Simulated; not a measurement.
# Sr, r2SCAN: a self-consistent calculation at fixed positions

Program: an electronic-structure code (development build), plane waves with its own PAW datasets. The system is an isolated atom, molecule or cluster in a periodic box.

## Input

Lengths are in Å, energies in eV and positions fractional. Keys for the starting density, mixing and convergence are left out.

```yaml
crystal:
  lattice:
    - [11.999455, 0.0, 0.0]
    - [0.0, 11.025407, 0.0]
    - [0.0, 0.0, 11.611777]
  atoms:
    - { symbol: Sr, position: [0.410125, 0.33298, 0.695941] }
kpoints:
  mp_grid: { grid: [1, 1, 1], shift: [0.0, 0.0, 0.0] }
magnetization:
  spin_polarized: false
scf:
  occupations: { method: gaussian, width: 0.1221 }
  lower_state_search: "off"
hamiltonian:
  pseudopotentials: { kind: paw }
  xc: r2scan
basis:
  ecutwfc: 500
```

## Result

- Free energy: -3553.3398 eV per cell, -3553.3398 eV per atom (its zero depends on the PAW datasets)
- Energy extrapolated to zero smearing: -3553.3398 eV per cell
- Valence electrons: 10
- k-points at the start of the run: 1
- Spin: not polarised

Electrons near each atom are the smooth valence density's integral over a sphere (radii in Å: Sr 1.40). The spheres may overlap, only waves up to 11 Å⁻¹ are summed, and the values aren't ionic charges.

| Atom | Electrons |
|---|---|
| Sr 1 | 7.86 |

Long-wave Fourier components of the smooth valence density, as its integral over the cell times exp(-iG·r), in electrons:

| h k l | d, Å | Re | Im |
|---|---|---|---|
| 1 0 0 | 11.999 | -7.80 | -4.94 |
| 0 0 1 | 11.612 | -3.06 | 8.66 |
| 0 1 0 | 11.025 | -4.53 | -7.90 |
| 1 0 1 | 8.345 | 6.73 | -5.29 |
| 1 0 -1 | 8.345 | -1.91 | 8.35 |
| 1 1 0 | 8.119 | -0.37 | 8.48 |
| 1 -1 0 | 8.119 | 7.51 | -3.96 |
| 0 1 1 | 7.995 | 8.31 | -1.53 |
| 0 1 -1 | 7.995 | -5.51 | 6.41 |
| 1 1 1 | 6.654 | -7.36 | -2.96 |
| 1 1 -1 | 6.654 | 7.59 | -2.32 |
| 1 -1 1 | 6.654 | 1.15 | 7.85 |
| 1 -1 -1 | 6.654 | -5.82 | -5.39 |
| 2 0 0 | 6.000 | 3.25 | 6.87 |

This state isn't known to be the ground state.
